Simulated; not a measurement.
# Tb3InN, a composed functional: a self-consistent calculation at fixed positions

Program: an electronic-structure code (development build), plane waves with its own PAW datasets. The cell matches entry 1533893 of the Crystallography Open Database, at 1.046 times its volume per atom.

## Input

Lengths are in Å, energies in eV and positions fractional. Keys for the starting density, mixing and convergence are left out.

```yaml
crystal:
  lattice:
    - [4.885396, 0.0, 0.0]
    - [0.0, 4.885396, 0.0]
    - [0.0, 0.0, 4.885396]
  atoms:
    - { symbol: Tb, position: [0.5, 0.5, 0.0], spin: 6.0 }
    - { symbol: Tb, position: [0.0, 0.5, 0.5], spin: 6.0 }
    - { symbol: Tb, position: [0.5, 0.0, 0.5], spin: 6.0 }
    - { symbol: In, position: [0.0, 0.0, 0.0], spin: 0.0 }
    - { symbol: "N", position: [0.5, 0.5, 0.5], spin: 0.0 }
kpoints:
  mp_grid: { grid: [4, 4, 4], shift: [0, 0, 0] }
magnetization:
  spin_polarized: true
scf:
  occupations: { method: fermi_dirac, width: 0.0661 }
hamiltonian:
  pseudopotentials: { kind: paw }
  xc: { preset: r2scan0, exx: 0.196 }
basis:
  ecutwfc: 500
```

## Result

- Free energy: -35866.5332 eV per cell, -7173.3066 eV per atom (its zero depends on the PAW datasets)
- Energy extrapolated to zero smearing: -35866.5294 eV per cell
- Valence electrons: 75
- k-points at the start of the run: 10
- Spin: collinear
- Total spin moment of the cell: about 18.8 μB

Electrons near each atom are the smooth valence density's integral over a sphere (radii in Å: Tb 1.40, In 1.40, N 1.02). The spheres may overlap, only waves up to 11 Å⁻¹ are summed, and the values aren't ionic charges. The spin moments are the program's own, from other spheres that don't overlap.

| Atom | Electrons | Spin moment, μB |
|---|---|---|
| Tb 1 | 16.71 | 6.07 |
| Tb 2 | 16.71 | 6.07 |
| Tb 3 | 16.71 | 6.07 |
| In 4 | 11.54 | -0.16 |
| N 5 | 4.88 | -0.15 |

Long-wave Fourier components of the smooth valence density, as its integral over the cell times exp(-iG·r), in electrons:

| h k l | d, Å | Re | Im |
|---|---|---|---|
| 0 0 1 | 4.885 | -9.13 | 0.00 |
| 0 1 0 | 4.885 | -9.13 | 0.00 |
| 1 0 0 | 4.885 | -9.13 | 0.00 |
| 0 1 1 | 3.454 | -0.24 | 0.00 |
| 0 1 -1 | 3.454 | -0.24 | 0.00 |
| 1 0 1 | 3.454 | -0.24 | 0.00 |
| 1 0 -1 | 3.454 | -0.24 | 0.00 |
| 1 1 0 | 3.454 | -0.24 | 0.00 |
| 1 -1 0 | 3.454 | -0.24 | 0.00 |
| 1 1 1 | 2.821 | 36.4 | 0.00 |
| 1 1 -1 | 2.821 | 36.4 | 0.00 |
| 1 -1 1 | 2.821 | 36.4 | 0.00 |
| 1 -1 -1 | 2.821 | 36.4 | 0.00 |
| 0 0 2 | 2.443 | 37.7 | 0.00 |

This state isn't known to be the ground state. A hybrid can settle in a wrong state on a partly filled d or f shell, so these values are doubtful.
